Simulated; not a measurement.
# Sc4Sn8, a composed functional: a self-consistent calculation at fixed positions

Program: an electronic-structure code (development build), plane waves with its own PAW datasets. The cell is strained, with displaced atoms. It was generated, and needn't be a real material.

## Input

Lengths are in Å, energies in eV and positions fractional. Keys for the starting density, mixing and convergence are left out.

```yaml
crystal:
  lattice:
    - [0.011368, 4.25161, -0.15706]
    - [4.192518, 0.011368, 0.216353]
    - [1.308724, 2.70732, -15.250766]
  atoms:
    - { symbol: Sc, position: [0.461604, 0.270291, 0.588874] }
    - { symbol: Sc, position: [0.230107, 0.445645, 0.086538] }
    - { symbol: Sc, position: [0.543323, 0.787345, 0.3981] }
    - { symbol: Sc, position: [0.762204, 0.638577, 0.878575] }
    - { symbol: Sn, position: [0.26274, 0.103411, 0.922606] }
    - { symbol: Sn, position: [0.992295, 0.378076, 0.453309] }
    - { symbol: Sn, position: [0.676139, 0.874611, 0.067849] }
    - { symbol: Sn, position: [0.960657, 0.713826, 0.568829] }
    - { symbol: Sn, position: [0.551521, 0.414406, 0.257836] }
    - { symbol: Sn, position: [0.411008, 0.579221, 0.757944] }
    - { symbol: Sn, position: [0.861172, 0.176838, 0.762206] }
    - { symbol: Sn, position: [0.123544, 0.855177, 0.243152] }
kpoints:
  mp_grid: { grid: [4, 4, 2], shift: [0.0, 0.5, 0.5] }
magnetization:
  spin_polarized: false
scf:
  occupations: { method: fermi_dirac }
  lower_state_search: "off"
hamiltonian:
  pseudopotentials: { kind: paw }
  xc: { exchange: r2scan, correlation: pbe }
basis:
  ecutwfc: 500
```

## Result

- Free energy: -56867.9304 eV per cell, -4738.9942 eV per atom (its zero depends on the PAW datasets)
- Energy extrapolated to zero smearing: -56867.8225 eV per cell
- Valence electrons: 156
- k-points at the start of the run: 16
- Spin: not polarised

Electrons near each atom are the smooth valence density's integral over a sphere (radii in Å: Sc 1.40, Sn 1.40). The spheres may overlap, only waves up to 11 Å⁻¹ are summed, and the values aren't ionic charges.

| Atom | Electrons |
|---|---|
| Sc 1 | 9.56 |
| Sc 2 | 9.55 |
| Sc 3 | 9.53 |
| Sc 4 | 9.76 |
| Sn 5 | 12.35 |
| Sn 6 | 12.68 |
| Sn 7 | 12.37 |
| Sn 8 | 12.62 |
| Sn 9 | 12.38 |
| Sn 10 | 12.52 |
| Sn 11 | 12.51 |
| Sn 12 | 12.36 |

Long-wave Fourier components of the smooth valence density, as the integral over the cell of the density times exp(-iG·r), in electrons:

| h k l | d, Å | Re | Im |
|---|---|---|---|
| 0 0 1 | 15.187 | -0.07 | 3.62 |
| 0 0 2 | 7.594 | -3.88 | 3.39 |
| 0 0 3 | 5.062 | -12.1 | 1.11 |
| 1 0 1 | 4.246 | -15.1 | -1.29 |
| 0 1 0 | 4.196 | -13.2 | 5.88 |
| 1 0 0 | 4.159 | -3.46 | 0.83 |
| 0 1 1 | 4.080 | 22.7 | 0.37 |
| 1 0 2 | 4.022 | 7.55 | -0.85 |
| 0 1 -1 | 4.009 | 3.05 | 2.87 |
| 1 0 -1 | 3.812 | -3.02 | -7.69 |
| 0 0 4 | 3.797 | 12.6 | -13.7 |
| 0 1 2 | 3.726 | 6.10 | 2.26 |
| 0 1 -2 | 3.621 | 3.23 | -0.49 |
| 1 0 3 | 3.608 | -3.54 | 0.67 |

This state isn't known to be the ground state.
